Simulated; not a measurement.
# Na6Ge6I7As4N6K, r2SCAN: a self-consistent calculation at fixed positions

Program: an electronic-structure code (development build), plane waves with its own PAW datasets. The cell is a stack of two films. It was generated, and needn't be a real material.

## Input

Lengths are in Å, energies in eV and positions fractional. Keys for the starting density, mixing and convergence are left out.

```yaml
crystal:
  lattice:
    - [9.294656, -0.021298, 0.428709]
    - [-0.650026, 5.100485, 0.059925]
    - [0.79875, 0.321694, 18.253819]
  atoms:
    - { symbol: Na, position: [0.156576, 0.02524, 0.182972] }
    - { symbol: Na, position: [0.118444, 0.043866, 0.410752] }
    - { symbol: Na, position: [0.157003, 0.004178, 0.639694] }
    - { symbol: Na, position: [0.907916, 0.531358, 0.060544] }
    - { symbol: Na, position: [0.897903, 0.526709, 0.281999] }
    - { symbol: Na, position: [0.913605, 0.519542, 0.522927] }
    - { symbol: Ge, position: [0.750034, 0.025292, 0.174505] }
    - { symbol: Ge, position: [0.739008, 0.044886, 0.413193] }
    - { symbol: Ge, position: [0.732834, 0.000362, 0.643661] }
    - { symbol: Ge, position: [0.31797, 0.530976, 0.061028] }
    - { symbol: Ge, position: [0.30106, 0.514881, 0.287696] }
    - { symbol: Ge, position: [0.316736, 0.521329, 0.51833] }
    - { symbol: I, position: [0.515627, 0.517651, 0.173705] }
    - { symbol: I, position: [0.528879, 0.529071, 0.406262] }
    - { symbol: I, position: [0.522557, 0.504942, 0.633201] }
    - { symbol: I, position: [0.515422, 0.032703, 0.069083] }
    - { symbol: I, position: [0.51094, 0.061988, 0.295673] }
    - { symbol: I, position: [0.515738, 0.019414, 0.520924] }
    - { symbol: I, position: [0.392146, 0.390925, 0.784713] }
    - { symbol: As, position: [0.489594, 0.912858, 0.933156] }
    - { symbol: As, position: [0.646294, 0.007494, 0.756889] }
    - { symbol: As, position: [0.15075, 0.755648, 0.811716] }
    - { symbol: As, position: [0.082542, 0.223162, 0.90411] }
    - { symbol: "N", position: [0.755914, 0.8185, 0.730525] }
    - { symbol: "N", position: [0.650861, 0.042727, 0.865739] }
    - { symbol: "N", position: [0.754819, 0.318309, 0.737632] }
    - { symbol: "N", position: [0.026929, 0.477978, 0.831671] }
    - { symbol: "N", position: [0.928205, 0.175816, 0.972848] }
    - { symbol: "N", position: [0.035486, 0.936462, 0.838719] }
    - { symbol: K, position: [0.801447, 0.578796, 0.917491] }
kpoints:
  mp_grid: { grid: [2, 4, 1], shift: [0.0, 0.0, 0.5] }
magnetization:
  spin_polarized: false
scf:
  occupations: { method: fermi_dirac, width: 0.0142 }
  lower_state_search: "off"
hamiltonian:
  pseudopotentials: { kind: paw }
  xc: r2scan
total_charge: 1
basis:
  ecutwfc: 500
```

## Result

- Free energy: -110734.9690 eV per cell, -3691.1656 eV per atom (its zero depends on the PAW datasets)
- Energy extrapolated to zero smearing: -110734.9594 eV per cell
- Valence electrons: 355
- k-points at the start of the run: 6
- Spin: not polarised

Electrons near each atom are the smooth valence density's integral over a sphere (radii in Å: Na 1.40, Ge 1.40, I 1.40, As 1.40, N 1.02, K 1.40). The spheres may overlap, only waves up to 11 Å⁻¹ are summed, and the values aren't ionic charges.

| Atom | Electrons |
|---|---|
| Na 1 | 8.14 |
| Na 2 | 8.13 |
| Na 3 | 8.07 |
| Na 4 | 8.17 |
| Na 5 | 8.14 |
| Na 6 | 8.12 |
| Ge 7 | 12.46 |
| Ge 8 | 12.51 |
| Ge 9 | 13.27 |
| Ge 10 | 12.43 |
| Ge 11 | 12.51 |
| Ge 12 | 12.56 |
| I 13 | 15.10 |
| I 14 | 15.12 |
| I 15 | 15.07 |
| I 16 | 15.09 |
| I 17 | 15.09 |
| I 18 | 15.12 |
| I 19 | 15.04 |
| As 20 | 14.01 |
| As 21 | 15.92 |
| As 22 | 15.55 |
| As 23 | 14.56 |
| N 24 | 5.23 |
| N 25 | 4.66 |
| N 26 | 4.58 |
| N 27 | 4.89 |
| N 28 | 4.66 |
| N 29 | 5.18 |
| K 30 | 7.85 |

Long-wave Fourier components of the smooth valence density, as its integral over the cell times exp(-iG·r), in electrons:

| h k l | d, Å | Re | Im |
|---|---|---|---|
| 0 0 1 | 18.189 | 1.92 | 11.7 |
| 1 0 0 | 9.188 | -75.9 | 11.7 |
| 0 0 2 | 9.095 | -13.7 | 10.2 |
| 1 0 1 | 8.528 | 19.5 | 8.96 |
| 1 0 -1 | 7.909 | 27.2 | -30.3 |
| 1 0 2 | 6.788 | 15.2 | 21.2 |
| 1 0 -2 | 6.181 | -12.6 | -32.9 |
| 0 0 3 | 6.063 | -24.5 | -5.37 |
| 1 0 3 | 5.293 | 0.85 | 34.6 |
| 0 1 0 | 5.097 | 13.6 | -8.82 |
| 0 1 1 | 4.953 | -0.27 | 13.0 |
| 0 1 -1 | 4.863 | 8.96 | -13.2 |
| 1 0 -3 | 4.856 | -22.2 | 0.51 |
| 1 -1 0 | 4.726 | -8.35 | 46.4 |

This state isn't known to be the ground state.
